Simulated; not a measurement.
# F6CdTi, r2SCAN: a self-consistent calculation at fixed positions

Program: an electronic-structure code (development build), plane waves with its own PAW datasets. The cell matches entry 1527894 of the Crystallography Open Database, at 0.991 times its volume per atom.

## Input

Lengths are in Å, energies in eV and positions fractional. Keys for the starting density, mixing and convergence are left out.

```yaml
crystal:
  lattice:
    - [2.67224651, 1.54282352, 4.71631568]
    - [-2.67224651, 1.54282352, 4.71631568]
    - [0.0, -3.08564704, 4.71631568]
  atoms:
    - { symbol: F, position: [0.385, 0.785, 0.04] }
    - { symbol: F, position: [0.04, 0.385, 0.785] }
    - { symbol: F, position: [0.785, 0.04, 0.385] }
    - { symbol: F, position: [0.615, 0.215, 0.96] }
    - { symbol: F, position: [0.96, 0.615, 0.215] }
    - { symbol: F, position: [0.215, 0.96, 0.615] }
    - { symbol: Cd, position: [0.0, 0.0, 0.0] }
    - { symbol: Ti, position: [0.5, 0.5, 0.5] }
kpoints:
  mp_grid: { grid: [4, 4, 4], shift: [0.5, 0.5, 0.5] }
magnetization:
  spin_polarized: false
scf:
  occupations: { method: fermi_dirac }
  lower_state_search: "off"
hamiltonian:
  pseudopotentials: { kind: paw }
  xc: r2scan
basis:
  ecutwfc: 500
```

## Result

- Free energy: -15627.4405 eV per cell, -1953.4301 eV per atom (its zero depends on the PAW datasets)
- Energy extrapolated to zero smearing: -15627.3654 eV per cell
- Valence electrons: 74
- k-points at the start of the run: 12
- Spin: not polarised

Electrons near each atom are the smooth valence density's integral over a sphere (radii in Å: F 0.96, Cd 1.40, Ti 1.40). The spheres may overlap, only waves up to 11 Å⁻¹ are summed, and the values aren't ionic charges.

| Atom | Electrons |
|---|---|
| F 1 | 6.73 |
| F 2 | 6.73 |
| F 3 | 6.73 |
| F 4 | 6.73 |
| F 5 | 6.73 |
| F 6 | 6.73 |
| Cd 7 | 20.33 |
| Ti 8 | 9.89 |

Long-wave Fourier components of the smooth valence density, as its integral over the cell times exp(-iG·r), in electrons:

| h k l | d, Å | Re | Im |
|---|---|---|---|
| 1 1 1 | 4.716 | 17.1 | 0.00 |
| 0 0 1 | 4.399 | 12.9 | 0.00 |
| 0 1 0 | 4.399 | 12.9 | 0.00 |
| 1 0 0 | 4.399 | 12.9 | 0.00 |
| 1 1 0 | 3.873 | 23.9 | 0.00 |
| 0 1 1 | 3.873 | 23.9 | 0.00 |
| 1 0 1 | 3.873 | 23.9 | 0.00 |
| 1 1 2 | 2.811 | 21.3 | 0.00 |
| 1 2 1 | 2.811 | 21.3 | 0.00 |
| 2 1 1 | 2.811 | 21.3 | 0.00 |
| 0 1 -1 | 2.672 | 4.41 | 0.00 |
| 1 0 -1 | 2.672 | 4.41 | 0.00 |
| 1 -1 0 | 2.672 | 4.41 | 0.00 |
| 1 2 2 | 2.414 | 1.46 | 0.00 |

This state isn't known to be the ground state.
